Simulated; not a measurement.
# S2GdRb, r2SCAN +U: a self-consistent calculation at fixed positions

Program: an electronic-structure code (development build), plane waves with its own PAW datasets. The cell is a known structure type with other elements put in, then strained and with its atoms displaced. It was generated, and needn't be a real material.

## Input

Lengths are in Å, energies in eV and positions fractional. Keys for the starting density, mixing and convergence are left out.

```yaml
crystal:
  lattice:
    - [3.911652, -0.010093, -0.170192]
    - [-1.964567, 3.590391, 0.168931]
    - [-2.27515, 1.380136, 7.720087]
  atoms:
    - { symbol: S, position: [0.243531, 0.768754, 0.695421] }
    - { symbol: S, position: [0.740409, 0.156177, 0.276984] }
    - { symbol: Gd, position: [0.456198, 0.473834, 0.511941] }
    - { symbol: Rb, position: [0.989098, 0.014874, 0.007161] }
kpoints:
  mp_grid: { grid: [5, 5, 3], shift: [0.0, 0.0, 0.5] }
magnetization:
  spin_polarized: false
scf:
  occupations: { method: fermi_dirac }
hamiltonian:
  pseudopotentials: { kind: paw }
  xc: r2scan
  hubbard:
    projectors: all-electron-ortho-atomic
    sites: [{ species: Gd, l: f, u_eff: 5.42 }]
basis:
  ecutwfc: 500
```

## Result

- Free energy: -14433.7866 eV per cell, -3608.4466 eV per atom (its zero depends on the PAW datasets)
- Energy extrapolated to zero smearing: -14433.7322 eV per cell
- Valence electrons: 39
- k-points at the start of the run: 38
- Spin: not polarised

Electrons near each atom are the smooth valence density's integral over a sphere (radii in Å: S 1.32, Gd 1.40, Rb 1.40). The spheres may overlap, only waves up to 11 Å⁻¹ are summed, and the values aren't ionic charges.

| Atom | Electrons |
|---|---|
| S 1 | 5.44 |
| S 2 | 5.35 |
| Gd 3 | 15.82 |
| Rb 4 | 7.52 |

Eigenvalues of the Hubbard occupation matrices (for one spin):

- Gd 3 4f: 0.00 0.00 0.01 0.73 1.00 1.00 1.00

Long-wave Fourier components of the smooth valence density, as its integral over the cell times exp(-iG·r), in electrons:

| h k l | d, Å | Re | Im |
|---|---|---|---|
| 0 0 1 | 7.580 | -11.1 | 0.59 |
| 0 0 2 | 3.790 | 11.1 | -3.46 |
| 0 1 0 | 3.514 | -4.32 | -1.82 |
| 0 1 1 | 3.463 | 10.2 | -1.75 |
| 1 -1 -1 | 3.440 | -7.22 | -0.97 |
| 1 0 0 | 3.360 | -6.31 | -2.82 |
| 1 0 -1 | 3.326 | 9.31 | 4.68 |
| 1 -1 0 | 3.199 | 9.94 | 3.01 |
| 1 -1 -2 | 3.071 | 19.8 | 1.87 |
| 0 1 -1 | 2.969 | 18.5 | 2.89 |
| 0 1 2 | 2.880 | -5.50 | -0.53 |
| 1 0 1 | 2.867 | 18.6 | 2.80 |
| 1 0 -2 | 2.806 | -2.94 | -3.82 |
| 1 -1 1 | 2.619 | -3.59 | -0.17 |

This state isn't known to be the ground state.
